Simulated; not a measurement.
# O8As2Dy2, a composed functional: a self-consistent calculation at fixed positions

Program: an electronic-structure code (development build), plane waves with its own PAW datasets. The cell is strained, with displaced atoms. It was generated, and needn't be a real material.

## Input

Lengths are in Å, energies in eV and positions fractional. Keys for the starting density, mixing and convergence are left out.

```yaml
crystal:
  lattice:
    - [-3.496316, 3.684798, 3.017312]
    - [3.585644, -3.705999, 3.141149]
    - [3.412594, 3.622278, -3.041066]
  atoms:
    - { symbol: O, position: [0.49175, 0.31974, 0.17479] }
    - { symbol: O, position: [0.080728, 0.409113, 0.326508] }
    - { symbol: O, position: [0.13261, 0.316008, 0.809517] }
    - { symbol: O, position: [0.077372, 0.758227, 0.683151] }
    - { symbol: O, position: [0.242268, 0.919884, 0.307497] }
    - { symbol: O, position: [0.658147, 0.486785, 0.811835] }
    - { symbol: O, position: [0.600204, 0.91364, 0.679556] }
    - { symbol: O, position: [0.675482, 0.857596, 0.181573] }
    - { symbol: As, position: [0.507283, 0.509165, 0.998692] }
    - { symbol: As, position: [0.254548, 0.74728, 0.51194] }
    - { symbol: Dy, position: [0.990412, 0.995628, 0.995475] }
    - { symbol: Dy, position: [0.74099, 0.239146, 0.498145] }
kpoints:
  mp_grid: { grid: [4, 4, 4], shift: [0.5, 0.5, 0.0] }
magnetization:
  spin_polarized: false
scf:
  occupations: { method: fermi_dirac }
  lower_state_search: "off"
hamiltonian:
  pseudopotentials: { kind: paw }
  xc:
    exchange: { pbe: { weight: 1.0, kappa: 0.972, mu: 0.1291 } }
    correlation: lyp
basis:
  ecutwfc: 420
```

## Result

- Free energy: -35074.4752 eV per cell, -2922.8729 eV per atom (its zero depends on the PAW datasets)
- Energy extrapolated to zero smearing: -35073.6454 eV per cell
- Valence electrons: 118
- k-points at the start of the run: 32
- Spin: not polarised

Electrons near each atom are the smooth valence density's integral over a sphere (radii in Å: O 0.95, As 1.40, Dy 1.40). The spheres may overlap, only waves up to 11 Å⁻¹ are summed, and the values aren't ionic charges.

| Atom | Electrons |
|---|---|
| O 1 | 5.73 |
| O 2 | 5.89 |
| O 3 | 5.71 |
| O 4 | 5.89 |
| O 5 | 5.68 |
| O 6 | 5.95 |
| O 7 | 5.84 |
| O 8 | 5.85 |
| As 9 | 17.02 |
| As 10 | 17.29 |
| Dy 11 | 17.88 |
| Dy 12 | 17.87 |

Long-wave Fourier components of the smooth valence density, as its integral over the cell times exp(-iG·r), in electrons:

| h k l | d, Å | Re | Im |
|---|---|---|---|
| 1 -1 0 | 5.112 | 0.24 | 1.74 |
| 0 0 1 | 4.995 | -0.18 | 1.56 |
| 0 1 -1 | 4.722 | 3.02 | 3.20 |
| 1 0 0 | 4.693 | 0.83 | 2.94 |
| 0 1 0 | 4.689 | 3.31 | -0.87 |
| 1 0 -1 | 4.557 | 2.61 | -1.38 |
| 1 -1 1 | 3.653 | 56.8 | -0.30 |
| 1 -1 -1 | 3.497 | 56.2 | -1.17 |
| 1 1 -1 | 3.078 | -0.81 | -3.19 |
| 1 -2 1 | 2.910 | -5.56 | -5.02 |
| 2 -1 0 | 2.865 | -4.93 | 6.74 |
| 1 -2 0 | 2.862 | -4.27 | 4.45 |
| 1 0 1 | 2.853 | -3.55 | 5.67 |
| 0 1 -2 | 2.836 | -5.78 | 4.61 |

This state isn't known to be the ground state.
